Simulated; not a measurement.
# Sr8Pd8Al4, r2SCAN: a self-consistent calculation at fixed positions

Program: an electronic-structure code (development build), plane waves with its own PAW datasets. The cell is disordered. It was generated, and needn't be a real material.

## Input

Lengths are in Å, energies in eV and positions fractional. Keys for the starting density, mixing and convergence are left out.

```yaml
crystal:
  lattice:
    - [8.471918, 1.017069, 0.008777]
    - [0.221579, 7.724352, 0.408855]
    - [-1.28635, 1.393305, 8.545739]
  atoms:
    - { symbol: Sr, position: [0.537865, 0.87708, 0.106136] }
    - { symbol: Sr, position: [0.84717, 0.614005, 0.407026] }
    - { symbol: Sr, position: [0.789989, 0.153869, 0.209968] }
    - { symbol: Sr, position: [0.183037, 0.278276, 0.550936] }
    - { symbol: Sr, position: [0.711841, 0.131984, 0.585795] }
    - { symbol: Sr, position: [0.832732, 0.571854, 0.025997] }
    - { symbol: Sr, position: [0.612595, 0.524265, 0.696845] }
    - { symbol: Sr, position: [0.158334, 0.915065, 0.194398] }
    - { symbol: Pd, position: [0.157183, 0.865725, 0.837743] }
    - { symbol: Pd, position: [0.86421, 0.972614, 0.934515] }
    - { symbol: Pd, position: [0.031648, 0.944838, 0.510776] }
    - { symbol: Pd, position: [0.292461, 0.241276, 0.982202] }
    - { symbol: Pd, position: [0.391432, 0.155402, 0.30817] }
    - { symbol: Pd, position: [0.454226, 0.48863, 0.344518] }
    - { symbol: Pd, position: [0.42195, 0.915006, 0.686445] }
    - { symbol: Pd, position: [0.273738, 0.667897, 0.525333] }
    - { symbol: Al, position: [0.993717, 0.263639, 0.820628] }
    - { symbol: Al, position: [0.146016, 0.521738, 0.229372] }
    - { symbol: Al, position: [0.874027, 0.748519, 0.70305] }
    - { symbol: Al, position: [0.146922, 0.541935, 0.776698] }
kpoints:
  mp_grid: { grid: [2, 3, 2], shift: [0.5, 0.5, 0.0] }
magnetization:
  spin_polarized: false
scf:
  occupations: { method: fermi_dirac }
  lower_state_search: "off"
hamiltonian:
  pseudopotentials: { kind: paw }
  xc: r2scan
basis:
  ecutwfc: 500
```

## Result

- Free energy: -86488.9779 eV per cell, -4324.4489 eV per atom (its zero depends on the PAW datasets)
- Energy extrapolated to zero smearing: -86488.7918 eV per cell
- Valence electrons: 236
- k-points at the start of the run: 6
- Spin: not polarised

Electrons near each atom are the smooth valence density's integral over a sphere (radii in Å: Sr 1.40, Pd 1.40, Al 1.40). The spheres may overlap, only waves up to 11 Å⁻¹ are summed, and the values aren't ionic charges.

| Atom | Electrons |
|---|---|
| Sr 1 | 8.02 |
| Sr 2 | 8.09 |
| Sr 3 | 8.05 |
| Sr 4 | 8.10 |
| Sr 5 | 8.07 |
| Sr 6 | 8.16 |
| Sr 7 | 8.08 |
| Sr 8 | 8.09 |
| Pd 9 | 17.15 |
| Pd 10 | 17.25 |
| Pd 11 | 17.28 |
| Pd 12 | 17.14 |
| Pd 13 | 17.17 |
| Pd 14 | 17.18 |
| Pd 15 | 17.10 |
| Pd 16 | 17.24 |
| Al 17 | 1.93 |
| Al 18 | 1.90 |
| Al 19 | 2.13 |
| Al 20 | 2.03 |

Long-wave Fourier components of the smooth valence density, as its integral over the cell times exp(-iG·r), in electrons:

| h k l | d, Å | Re | Im |
|---|---|---|---|
| 0 0 1 | 8.453 | -18.9 | 4.45 |
| 1 0 0 | 8.329 | -4.39 | -39.5 |
| 0 1 0 | 7.450 | 38.4 | 12.5 |
| 1 0 -1 | 6.479 | 9.27 | 0.08 |
| 0 1 1 | 6.358 | -6.29 | 7.74 |
| 1 1 0 | 6.123 | 22.8 | 10.3 |
| 1 0 1 | 5.505 | 16.3 | 32.8 |
| 1 1 1 | 5.131 | -13.5 | 10.2 |
| 1 -1 0 | 5.117 | 21.0 | -23.4 |
| 0 1 -1 | 5.045 | 41.9 | -28.6 |
| 1 -1 -1 | 4.980 | 17.6 | 11.0 |
| 1 1 -1 | 4.803 | -41.9 | -12.1 |
| 0 0 2 | 4.226 | 17.4 | 10.5 |
| 2 0 0 | 4.164 | -13.3 | 31.9 |

This state isn't known to be the ground state.
